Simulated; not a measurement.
# Mn4P4, PBE: a self-consistent calculation at fixed positions

Program: an electronic-structure code (development build), plane waves with its own PAW datasets. The cell is strained, with displaced atoms. It was generated, and needn't be a real material.

## Input

Lengths are in Å, energies in eV and positions fractional. Keys for the starting density, mixing and convergence are left out.

```yaml
crystal:
  lattice:
    - [5.846208, 0.005557, -0.011012]
    - [0.004941, 5.212367, 0.018235]
    - [-0.005906, 0.011, 3.16813]
  atoms:
    - { symbol: Mn, position: [0.191058, 0.990942, 0.255081] }
    - { symbol: Mn, position: [0.78223, 0.988168, 0.796862] }
    - { symbol: Mn, position: [0.691192, 0.480005, 0.740595] }
    - { symbol: Mn, position: [0.299555, 0.512965, 0.255224] }
    - { symbol: P, position: [0.56255, 0.18314, 0.247415] }
    - { symbol: P, position: [0.418099, 0.780595, 0.713438] }
    - { symbol: P, position: [0.071975, 0.312243, 0.770689] }
    - { symbol: P, position: [0.949647, 0.70152, 0.190228] }
kpoints:
  mp_grid: { grid: [3, 4, 6], shift: [0.5, 0.0, 0.0] }
magnetization:
  spin_polarized: false
scf:
  occupations: { method: cold, width: 0.0261 }
hamiltonian:
  pseudopotentials: { kind: paw }
  xc: pbe
basis:
  ecutwfc: 420
```

## Result

- Free energy: -18621.6021 eV per cell, -2327.7003 eV per atom (its zero depends on the PAW datasets)
- Energy extrapolated to zero smearing: -18621.6025 eV per cell
- Valence electrons: 80
- k-points at the start of the run: 38
- Spin: not polarised

Electrons near each atom are the smooth valence density's integral over a sphere (radii in Å: Mn 1.40, P 1.39). The spheres may overlap, only waves up to 11 Å⁻¹ are summed, and the values aren't ionic charges.

| Atom | Electrons |
|---|---|
| Mn 1 | 15.39 |
| Mn 2 | 15.28 |
| Mn 3 | 15.16 |
| Mn 4 | 15.55 |
| P 5 | 5.16 |
| P 6 | 5.31 |
| P 7 | 5.01 |
| P 8 | 5.30 |

Long-wave Fourier components of the smooth valence density, as the integral over the cell of the density times exp(-iG·r), in electrons:

| h k l | d, Å | Re | Im |
|---|---|---|---|
| 1 0 0 | 5.846 | -1.21 | -0.52 |
| 0 1 0 | 5.212 | -0.19 | 1.50 |
| 1 1 0 | 3.894 | 14.0 | 2.05 |
| 1 -1 0 | 3.887 | 9.01 | 0.38 |
| 0 0 1 | 3.168 | 2.39 | -0.47 |
| 2 0 0 | 2.923 | -28.6 | -3.91 |
| 1 0 -1 | 2.790 | 36.8 | 5.37 |
| 1 0 1 | 2.781 | -33.2 | 1.07 |
| 0 1 1 | 2.716 | 5.02 | -0.60 |
| 0 1 -1 | 2.699 | 1.38 | 1.04 |
| 0 2 0 | 2.606 | 33.4 | 3.01 |
| 2 1 0 | 2.552 | -5.34 | -2.53 |
| 2 -1 0 | 2.547 | 3.07 | -1.14 |
| 1 -1 -1 | 2.465 | 3.41 | 2.76 |

This state isn't known to be the ground state. Spin polarisation was switched off, and a magnetic state may lie much lower.
